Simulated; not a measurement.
# O2Hg5SNi, r2SCAN: a self-consistent calculation at fixed positions

Program: an electronic-structure code (development build), plane waves with its own PAW datasets. The cell is a known structure type with other elements put in, at an estimated volume. It was generated, and needn't be a real material.

## Input

Lengths are in Å, energies in eV and positions fractional. Keys for the starting density, mixing and convergence are left out.

```yaml
crystal:
  lattice:
    - [4.83003249, 0.0, 0.0]
    - [0.0, 4.83003249, 0.0]
    - [0.0, 0.0, 8.58230827]
  atoms:
    - { symbol: O, position: [0.0, 0.0, 0.2191] }
    - { symbol: O, position: [0.0, 0.0, 0.7809] }
    - { symbol: Hg, position: [0.0, 0.5, 0.2575] }
    - { symbol: Hg, position: [0.5, 0.0, 0.2575] }
    - { symbol: Hg, position: [0.0, 0.5, 0.7425] }
    - { symbol: Hg, position: [0.5, 0.0, 0.7425] }
    - { symbol: S, position: [0.5, 0.5, 0.5] }
    - { symbol: Hg, position: [0.0, 0.0, 0.5] }
    - { symbol: Ni, position: [0.0, 0.0, 0.0] }
kpoints:
  mp_grid: { grid: [4, 4, 2], shift: [0.5, 0.5, 0.0] }
magnetization:
  spin_polarized: false
scf:
  occupations: { method: fermi_dirac }
  lower_state_search: "off"
hamiltonian:
  pseudopotentials: { kind: paw }
  xc: r2scan
basis:
  ecutwfc: 500
```

## Result

- Free energy: -77019.8248 eV per cell, -8557.7583 eV per atom (its zero depends on the PAW datasets)
- Energy extrapolated to zero smearing: -77019.7369 eV per cell
- Valence electrons: 136
- k-points at the start of the run: 6
- Spin: not polarised

Electrons near each atom are the smooth valence density's integral over a sphere (radii in Å: O 0.95, Hg 1.40, S 1.32, Ni 1.38). The spheres may overlap, only waves up to 11 Å⁻¹ are summed, and the values aren't ionic charges.

| Atom | Electrons |
|---|---|
| O 1 | 5.55 |
| O 2 | 5.55 |
| Hg 3 | 18.45 |
| Hg 4 | 18.45 |
| Hg 5 | 18.45 |
| Hg 6 | 18.45 |
| S 7 | 5.06 |
| Hg 8 | 18.49 |
| Ni 9 | 17.67 |

Long-wave Fourier components of the smooth valence density, as its integral over the cell times exp(-iG·r), in electrons:

| h k l | d, Å | Re | Im |
|---|---|---|---|
| 0 0 1 | 8.582 | -8.22 | 0.00 |
| 0 1 0 | 4.830 | 38.6 | 0.00 |
| 1 0 0 | 4.830 | 38.6 | 0.00 |
| 0 0 2 | 4.291 | -36.6 | 0.00 |
| 0 1 1 | 4.209 | 5.92 | 0.00 |
| 0 1 -1 | 4.209 | 5.92 | 0.00 |
| 1 0 1 | 4.209 | 5.92 | 0.00 |
| 1 0 -1 | 4.209 | 5.92 | 0.00 |
| 1 1 0 | 3.415 | -14.3 | 0.00 |
| 1 -1 0 | 3.415 | -14.3 | 0.00 |
| 0 1 2 | 3.208 | 15.8 | 0.00 |
| 0 1 -2 | 3.208 | 15.8 | 0.00 |
| 1 0 2 | 3.208 | 15.8 | 0.00 |
| 1 0 -2 | 3.208 | 15.8 | 0.00 |

This state isn't known to be the ground state.
